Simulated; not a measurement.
# Y2SbS4Br2, PBEsol: a self-consistent calculation at fixed positions

Program: an electronic-structure code (development build), plane waves with its own PAW datasets. The cell is a crystal's, with a point defect. It was generated, and needn't be a real material.

## Input

Lengths are in Å, energies in eV and positions fractional. Keys for the starting density, mixing and convergence are left out.

```yaml
crystal:
  lattice:
    - [-0.005719, 3.931246, 0.013151]
    - [6.447133, -1.975031, -0.014845]
    - [0.18269, -0.032976, -9.877404]
  atoms:
    - { symbol: "Y", position: [0.991731, 0.008273, 0.499455] }
    - { symbol: Sb, position: [0.275961, 0.57374, 0.823257] }
    - { symbol: S, position: [0.907166, 0.845854, 0.75309] }
    - { symbol: S, position: [0.071333, 0.163859, 0.230534] }
    - { symbol: Br, position: [0.367168, 0.728976, 0.428261] }
    - { symbol: Br, position: [0.647194, 0.28223, 0.561807] }
    - { symbol: S, position: [0.371521, 0.712346, 0.059409] }
    - { symbol: S, position: [0.643274, 0.271388, 0.954029] }
    - { symbol: "Y", position: [0.012885, 0.00232, 0.003131] }
kpoints:
  mp_grid: { grid: [5, 3, 2], shift: [0.5, 0.5, 0.5] }
magnetization:
  spin_polarized: false
scf:
  occupations: { method: gaussian, width: 0.2293 }
  lower_state_search: "off"
hamiltonian:
  pseudopotentials: { kind: paw }
  xc: pbesol
total_charge: -2
basis:
  ecutwfc: 420
```

## Result

- Free energy: -23008.5875 eV per cell, -2556.5097 eV per atom (its zero depends on the PAW datasets)
- Energy extrapolated to zero smearing: -23008.5133 eV per cell
- Valence electrons: 77
- k-points at the start of the run: 15
- Spin: not polarised

Electrons near each atom are the smooth valence density's integral over a sphere (radii in Å: Y 1.40, Sb 1.40, S 1.32, Br 1.40). The spheres may overlap, only waves up to 11 Å⁻¹ are summed, and the values aren't ionic charges.

| Atom | Electrons |
|---|---|
| Y 1 | 9.04 |
| Sb 2 | 13.00 |
| S 3 | 5.42 |
| S 4 | 5.35 |
| Br 5 | 6.19 |
| Br 6 | 6.22 |
| S 7 | 5.35 |
| S 8 | 5.35 |
| Y 9 | 9.08 |

Long-wave Fourier components of the smooth valence density, as its integral over the cell times exp(-iG·r), in electrons:

| h k l | d, Å | Re | Im |
|---|---|---|---|
| 0 0 1 | 9.877 | 5.91 | 11.5 |
| 0 1 0 | 6.443 | 8.12 | 4.77 |
| 0 1 1 | 5.446 | -10.2 | -7.64 |
| 0 1 -1 | 5.348 | 1.12 | 11.8 |
| 0 0 2 | 4.939 | 13.4 | 8.06 |
| 0 1 2 | 3.958 | 7.00 | -11.6 |
| 0 1 -2 | 3.883 | 19.3 | 3.70 |
| 1 -1 0 | 3.763 | 6.66 | 11.2 |
| 1 0 0 | 3.757 | 7.79 | -9.42 |
| 1 -1 -1 | 3.531 | 1.01 | 6.05 |
| 1 0 -1 | 3.512 | -1.70 | -3.87 |
| 1 0 1 | 3.511 | 1.34 | -6.64 |
| 1 -1 1 | 3.502 | -1.81 | 1.21 |
| 0 0 3 | 3.292 | -9.33 | -2.97 |

This state isn't known to be the ground state.
